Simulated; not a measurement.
# Rh3Ta, a composed functional: a self-consistent calculation at fixed positions

Program: an electronic-structure code (development build), plane waves with its own PAW datasets. The cell matches entry 1537859 of the Crystallography Open Database, at 0.992 times its volume per atom.

## Input

Lengths are in Å, energies in eV and positions fractional. Keys for the starting density, mixing and convergence are left out.

```yaml
crystal:
  lattice:
    - [3.850047, 0.0, 0.0]
    - [0.0, 3.850047, 0.0]
    - [0.0, 0.0, 3.850047]
  atoms:
    - { symbol: Rh, position: [0.0, 0.5, 0.5] }
    - { symbol: Rh, position: [0.5, 0.0, 0.5] }
    - { symbol: Rh, position: [0.5, 0.5, 0.0] }
    - { symbol: Ta, position: [0.0, 0.0, 0.0] }
kpoints:
  mp_grid: { grid: [5, 5, 5], shift: [0.0, 0.0, 0.0] }
magnetization:
  spin_polarized: false
scf:
  occupations: { method: fermi_dirac }
  lower_state_search: "off"
hamiltonian:
  pseudopotentials: { kind: paw }
  xc: { exchange: rpbe, correlation: pbe }
basis:
  ecutwfc: 420
```

## Result

- Free energy: -29178.2294 eV per cell, -7294.5574 eV per atom (its zero depends on the PAW datasets)
- Energy extrapolated to zero smearing: -29178.1847 eV per cell
- Valence electrons: 64
- k-points at the start of the run: 10
- Spin: not polarised

Electrons near each atom are the smooth valence density's integral over a sphere (radii in Å: Rh 1.40, Ta 1.40). The spheres may overlap, only waves up to 11 Å⁻¹ are summed, and the values aren't ionic charges.

| Atom | Electrons |
|---|---|
| Rh 1 | 16.57 |
| Rh 2 | 16.57 |
| Rh 3 | 16.57 |
| Ta 4 | 11.33 |

Long-wave Fourier components of the smooth valence density, as its integral over the cell times exp(-iG·r), in electrons:

| h k l | d, Å | Re | Im |
|---|---|---|---|
| 0 0 1 | 3.850 | -4.38 | 0.00 |
| 0 1 0 | 3.850 | -4.38 | 0.00 |
| 1 0 0 | 3.850 | -4.38 | 0.00 |
| 0 1 1 | 2.722 | -4.04 | 0.00 |
| 0 1 -1 | 2.722 | -4.04 | 0.00 |
| 1 0 1 | 2.722 | -4.04 | 0.00 |
| 1 0 -1 | 2.722 | -4.04 | 0.00 |
| 1 1 0 | 2.722 | -4.04 | 0.00 |
| 1 -1 0 | 2.722 | -4.04 | 0.00 |
| 1 1 1 | 2.223 | 27.3 | 0.00 |
| 1 1 -1 | 2.223 | 27.3 | 0.00 |
| 1 -1 1 | 2.223 | 27.3 | 0.00 |
| 1 -1 -1 | 2.223 | 27.3 | 0.00 |
| 0 0 2 | 1.925 | 21.9 | 0.00 |

This state isn't known to be the ground state.
